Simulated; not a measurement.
# VF3K, PBE0: a self-consistent calculation at fixed positions

Program: an electronic-structure code (development build), plane waves with its own PAW datasets. The cell is strained, with displaced atoms. It was generated, and needn't be a real material.

## Input

Lengths are in Å, energies in eV and positions fractional. Keys for the starting density, mixing and convergence are left out.

```yaml
crystal:
  lattice:
    - [4.09668, 0.049762, 0.013949]
    - [0.049762, 4.168536, -0.011608]
    - [0.013949, -0.011608, 4.262592]
  atoms:
    - { symbol: V, position: [0.507632, 0.524809, 0.512229], spin: 2.0 }
    - { symbol: F, position: [0.5093, 0.473148, 0.998902], spin: 0.0 }
    - { symbol: F, position: [0.966211, 0.532079, 0.542846], spin: 0.0 }
    - { symbol: F, position: [0.483223, 0.975266, 0.515776], spin: 0.0 }
    - { symbol: K, position: [0.022915, 0.020519, 0.003163], spin: 0.0 }
kpoints:
  mp_grid: { grid: [3, 3, 3], shift: [0, 0, 0] }
magnetization:
  spin_polarized: true
scf:
  occupations: { method: fermi_dirac, width: 0.0615 }
hamiltonian:
  pseudopotentials: { kind: paw }
  xc: pbe0
basis:
  ecutwfc: 420
```

## Result

The hybrid ran on the mesh above. Its free energy and density were then corrected to a 5×4×4 mesh, by adding the change that a PBE run showed between the two meshes.

- Free energy: -6881.2722 eV per cell, -1376.2544 eV per atom (its zero depends on the PAW datasets)
- Valence electrons: 43
- k-points at the start of the run: 14
- Spin: collinear
- Total spin moment of the cell: about 3.0 μB

Electrons near each atom are the smooth valence density's integral over a sphere (radii in Å: V 1.40, F 0.96, K 1.40). The spheres may overlap, only waves up to 11 Å⁻¹ are summed, and the values aren't ionic charges. The spin moments are the program's own, from other spheres that don't overlap.

| Atom | Electrons | Spin moment, μB |
|---|---|---|
| V 1 | 12.53 | 2.08 |
| F 2 | 6.76 | 0.02 |
| F 3 | 6.80 | 0.03 |
| F 4 | 6.80 | 0.03 |
| K 5 | 7.82 | 0.00 |

Long-wave Fourier components of the smooth valence density, as its integral over the cell times exp(-iG·r), in electrons:

| h k l | d, Å | Re | Im |
|---|---|---|---|
| 0 0 1 | 4.263 | -9.65 | 3.01 |
| 0 1 0 | 4.168 | -9.69 | 1.91 |
| 1 0 0 | 4.096 | -10.0 | 0.59 |
| 0 1 -1 | 2.988 | 8.05 | -3.15 |
| 0 1 1 | 2.972 | 7.03 | -6.48 |
| 1 0 1 | 2.963 | 7.69 | -1.22 |
| 1 1 0 | 2.957 | 7.58 | -3.92 |
| 1 0 -1 | 2.943 | 8.23 | -1.46 |
| 1 -1 0 | 2.887 | 7.90 | -2.34 |
| 1 1 1 | 2.431 | 11.2 | 0.97 |
| 1 1 -1 | 2.429 | 10.7 | 3.47 |
| 1 -1 1 | 2.400 | 11.0 | -1.43 |
| 1 -1 -1 | 2.381 | 10.0 | 0.85 |
| 0 0 2 | 2.131 | 21.7 | -4.07 |

This state isn't known to be the ground state. A hybrid can settle in a wrong state on a partly filled d or f shell, so these values are doubtful.
